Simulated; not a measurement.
# Pt6Ta2Bi3La3, a composed functional: a self-consistent calculation at fixed positions

Program: an electronic-structure code (development build), plane waves with its own PAW datasets. The cell is a stack of two films. It was generated, and needn't be a real material.

## Input

Lengths are in Å, energies in eV and positions fractional. Keys for the starting density, mixing and convergence are left out.

```yaml
crystal:
  lattice:
    - [4.598558, 0.042272, -0.021618]
    - [0.045413, 4.919459, -0.04211]
    - [-0.074459, -0.135011, 15.99724]
  atoms:
    - { symbol: Pt, position: [0.042859, 0.075515, 0.094507] }
    - { symbol: Pt, position: [0.362169, 0.544654, 0.273678] }
    - { symbol: Pt, position: [0.873315, 0.341356, 0.273062] }
    - { symbol: Pt, position: [0.856847, 0.826257, 0.28465] }
    - { symbol: Pt, position: [0.54445, 0.811406, 0.095971] }
    - { symbol: Pt, position: [0.530587, 0.312212, 0.092566] }
    - { symbol: Ta, position: [0.360718, 0.078904, 0.283171] }
    - { symbol: Ta, position: [0.039376, 0.567653, 0.099201] }
    - { symbol: Bi, position: [0.778978, 0.368264, 0.42936] }
    - { symbol: Bi, position: [0.771132, 0.375081, 0.629359] }
    - { symbol: Bi, position: [0.811953, 0.381285, 0.840753] }
    - { symbol: La, position: [0.281016, 0.877351, 0.533399] }
    - { symbol: La, position: [0.279403, 0.874481, 0.732697] }
    - { symbol: La, position: [0.277242, 0.875297, 0.93697] }
kpoints:
  mp_grid: { grid: [4, 4, 2], shift: [0.0, 0.5, 0.0] }
magnetization:
  spin_polarized: false
scf:
  occupations: { method: gaussian, width: 0.0336 }
  lower_state_search: "off"
hamiltonian:
  pseudopotentials: { kind: paw }
  xc: { exchange: slater, correlation: pbe }
basis:
  ecutwfc: 420
```

## Result

- Free energy: -146115.7736 eV per cell, -10436.8410 eV per atom (its zero depends on the PAW datasets)
- Energy extrapolated to zero smearing: -146115.7680 eV per cell
- Valence electrons: 212
- k-points at the start of the run: 16
- Spin: not polarised

Electrons near each atom are the smooth valence density's integral over a sphere (radii in Å: Pt 1.40, Ta 1.40, Bi 1.40, La 1.40). The spheres may overlap, only waves up to 11 Å⁻¹ are summed, and the values aren't ionic charges.

| Atom | Electrons |
|---|---|
| Pt 1 | 17.43 |
| Pt 2 | 17.46 |
| Pt 3 | 17.63 |
| Pt 4 | 17.33 |
| Pt 5 | 17.45 |
| Pt 6 | 17.39 |
| Ta 7 | 11.49 |
| Ta 8 | 11.53 |
| Bi 9 | 12.86 |
| Bi 10 | 12.80 |
| Bi 11 | 12.79 |
| La 12 | 8.13 |
| La 13 | 8.18 |
| La 14 | 8.24 |

Long-wave Fourier components of the smooth valence density, as its integral over the cell times exp(-iG·r), in electrons:

| h k l | d, Å | Re | Im |
|---|---|---|---|
| 0 0 1 | 15.995 | 25.6 | -68.2 |
| 0 0 2 | 7.997 | -27.0 | -25.9 |
| 0 0 3 | 5.332 | 9.48 | -4.46 |
| 0 1 0 | 4.918 | -11.8 | -11.9 |
| 0 1 -1 | 4.723 | 10.7 | 2.11 |
| 0 1 1 | 4.679 | 10.4 | 7.81 |
| 1 0 0 | 4.598 | 2.68 | 16.2 |
| 1 0 -1 | 4.430 | -7.29 | -11.6 |
| 1 0 1 | 4.408 | -3.22 | -10.1 |
| 0 1 -2 | 4.221 | 9.46 | 8.39 |
| 0 1 2 | 4.158 | 11.9 | -8.80 |
| 1 0 -2 | 4.002 | -0.12 | -13.8 |
| 0 0 4 | 3.999 | -8.66 | -57.2 |
| 1 0 2 | 3.970 | -13.5 | 4.87 |

This state isn't known to be the ground state.
